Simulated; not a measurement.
# Rb2Cl6Pb, a composed functional: a self-consistent calculation at fixed positions

Program: an electronic-structure code (development build), plane waves with its own PAW datasets. The cell is disordered. It was generated, and needn't be a real material.

## Input

Lengths are in Å, energies in eV and positions fractional. Keys for the starting density, mixing and convergence are left out.

```yaml
crystal:
  lattice:
    - [6.2828, 0.255615, 0.402385]
    - [0.478797, 7.467483, -0.003953]
    - [-1.34879, -0.727053, 6.13237]
  atoms:
    - { symbol: Rb, position: [0.900907, 0.836477, 0.920053] }
    - { symbol: Rb, position: [0.480885, 0.302218, 0.76882] }
    - { symbol: Cl, position: [0.410726, 0.972952, 0.096975] }
    - { symbol: Cl, position: [0.125824, 0.083958, 0.379219] }
    - { symbol: Cl, position: [0.853122, 0.479313, 0.521707] }
    - { symbol: Cl, position: [0.931557, 0.422383, 0.117964] }
    - { symbol: Cl, position: [0.342063, 0.455109, 0.269892] }
    - { symbol: Cl, position: [0.709093, 0.191548, 0.276463] }
    - { symbol: Pb, position: [0.358396, 0.776099, 0.592739] }
kpoints:
  mp_grid: { grid: [3, 3, 3], shift: [0.5, 0.0, 0.0] }
magnetization:
  spin_polarized: false
scf:
  occupations: { method: fermi_dirac, width: 0.0233 }
  lower_state_search: "off"
hamiltonian:
  pseudopotentials: { kind: paw }
  xc: { exchange: r2scan, correlation: pbe }
basis:
  ecutwfc: 500
```

## Result

- Free energy: -24981.6314 eV per cell, -2775.7368 eV per atom (its zero depends on the PAW datasets)
- Energy extrapolated to zero smearing: -24981.6201 eV per cell
- Valence electrons: 74
- k-points at the start of the run: 14
- Spin: not polarised

Electrons near each atom are the smooth valence density's integral over a sphere (radii in Å: Rb 1.40, Cl 1.28, Pb 1.40). The spheres may overlap, only waves up to 11 Å⁻¹ are summed, and the values aren't ionic charges.

| Atom | Electrons |
|---|---|
| Rb 1 | 7.46 |
| Rb 2 | 7.46 |
| Cl 3 | 6.17 |
| Cl 4 | 6.16 |
| Cl 5 | 6.14 |
| Cl 6 | 6.13 |
| Cl 7 | 6.12 |
| Cl 8 | 6.09 |
| Pb 9 | 11.68 |

Long-wave Fourier components of the smooth valence density, as the integral over the cell of the density times exp(-iG·r), in electrons:

| h k l | d, Å | Re | Im |
|---|---|---|---|
| 0 1 0 | 7.393 | -0.63 | -2.33 |
| 0 0 1 | 6.203 | -5.18 | -6.02 |
| 1 0 0 | 6.201 | -5.06 | -5.07 |
| 0 1 -1 | 5.045 | 16.3 | -1.78 |
| 1 1 0 | 4.966 | 4.93 | -5.16 |
| 1 0 -1 | 4.740 | 2.91 | 13.1 |
| 1 -1 0 | 4.562 | -10.4 | -5.89 |
| 0 1 1 | 4.504 | -6.92 | -2.02 |
| 1 1 -1 | 4.301 | -6.35 | 10.9 |
| 1 0 1 | 4.100 | 3.92 | 1.54 |
| 1 -1 -1 | 3.738 | -1.31 | -6.74 |
| 0 2 0 | 3.696 | -0.99 | 12.4 |
| 1 -1 1 | 3.615 | 9.62 | -0.48 |
| 1 1 1 | 3.557 | -12.3 | 12.9 |

This state isn't known to be the ground state.
